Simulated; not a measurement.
# Ge2Al3Y3Ni, PBE: a self-consistent calculation at fixed positions

Program: an electronic-structure code (development build), plane waves with its own PAW datasets. The cell is a crystal's, with a point defect. It was generated, and needn't be a real material.

## Input

Lengths are in Å, energies in eV and positions fractional. Keys for the starting density, mixing and convergence are left out.

```yaml
crystal:
  lattice:
    - [3.483565, 5.902183, -0.053098]
    - [-3.382491, 5.843828, -0.089372]
    - [0.0217, -0.049207, 4.203117]
  atoms:
    - { symbol: Ge, position: [0.247979, 0.795124, 0.51902] }
    - { symbol: Al, position: [0.777896, 0.977132, 0.485001] }
    - { symbol: Al, position: [0.013773, 0.186392, 0.526441] }
    - { symbol: "Y", position: [0.591145, 0.38501, 0.017634] }
    - { symbol: "Y", position: [0.392005, 0.036789, 0.987892] }
    - { symbol: "Y", position: [0.012288, 0.576013, 0.978693] }
    - { symbol: Ge, position: [0.27307, 0.378112, 0.479313] }
    - { symbol: Al, position: [0.662405, 0.670191, 0.487454] }
    - { symbol: Ni, position: [0.970267, 0.970692, 0.982539] }
kpoints:
  mp_grid: { grid: [3, 3, 4], shift: [0.0, 0.5, 0.5] }
magnetization:
  spin_polarized: false
scf:
  occupations: { method: fermi_dirac }
  lower_state_search: "off"
hamiltonian:
  pseudopotentials: { kind: paw }
  xc: pbe
basis:
  ecutwfc: 420
```

## Result

- Free energy: -27592.2094 eV per cell, -3065.8010 eV per atom (its zero depends on the PAW datasets)
- Energy extrapolated to zero smearing: -27592.1464 eV per cell
- Valence electrons: 88
- k-points at the start of the run: 18
- Spin: not polarised

Electrons near each atom are the smooth valence density's integral over a sphere (radii in Å: Ge 1.40, Al 1.40, Y 1.40, Ni 1.38). The spheres may overlap, only waves up to 11 Å⁻¹ are summed, and the values aren't ionic charges.

| Atom | Electrons |
|---|---|
| Ge 1 | 13.13 |
| Al 2 | 2.30 |
| Al 3 | 2.33 |
| Y 4 | 8.97 |
| Y 5 | 9.00 |
| Y 6 | 9.18 |
| Ge 7 | 13.23 |
| Al 8 | 2.27 |
| Ni 9 | 17.83 |

Long-wave Fourier components of the smooth valence density, as its integral over the cell times exp(-iG·r), in electrons:

| h k l | d, Å | Re | Im |
|---|---|---|---|
| 1 0 0 | 5.972 | 10.6 | -19.7 |
| 0 1 0 | 5.882 | 6.77 | 2.80 |
| 1 1 0 | 5.871 | 13.2 | 13.3 |
| 0 0 1 | 4.202 | 10.5 | 2.30 |
| 1 1 -1 | 3.457 | 4.09 | -0.01 |
| 0 1 -1 | 3.454 | 16.9 | -5.98 |
| 1 0 -1 | 3.441 | 10.8 | 17.8 |
| 1 -1 0 | 3.433 | 6.71 | -7.94 |
| 1 0 1 | 3.432 | 11.7 | 23.8 |
| 2 1 0 | 3.426 | 11.3 | 13.4 |
| 0 1 1 | 3.385 | 11.0 | 0.36 |
| 1 1 1 | 3.379 | 5.88 | 3.45 |
| 1 2 0 | 3.375 | 21.5 | 3.66 |
| 2 0 0 | 2.986 | 1.78 | 6.67 |

This state isn't known to be the ground state.
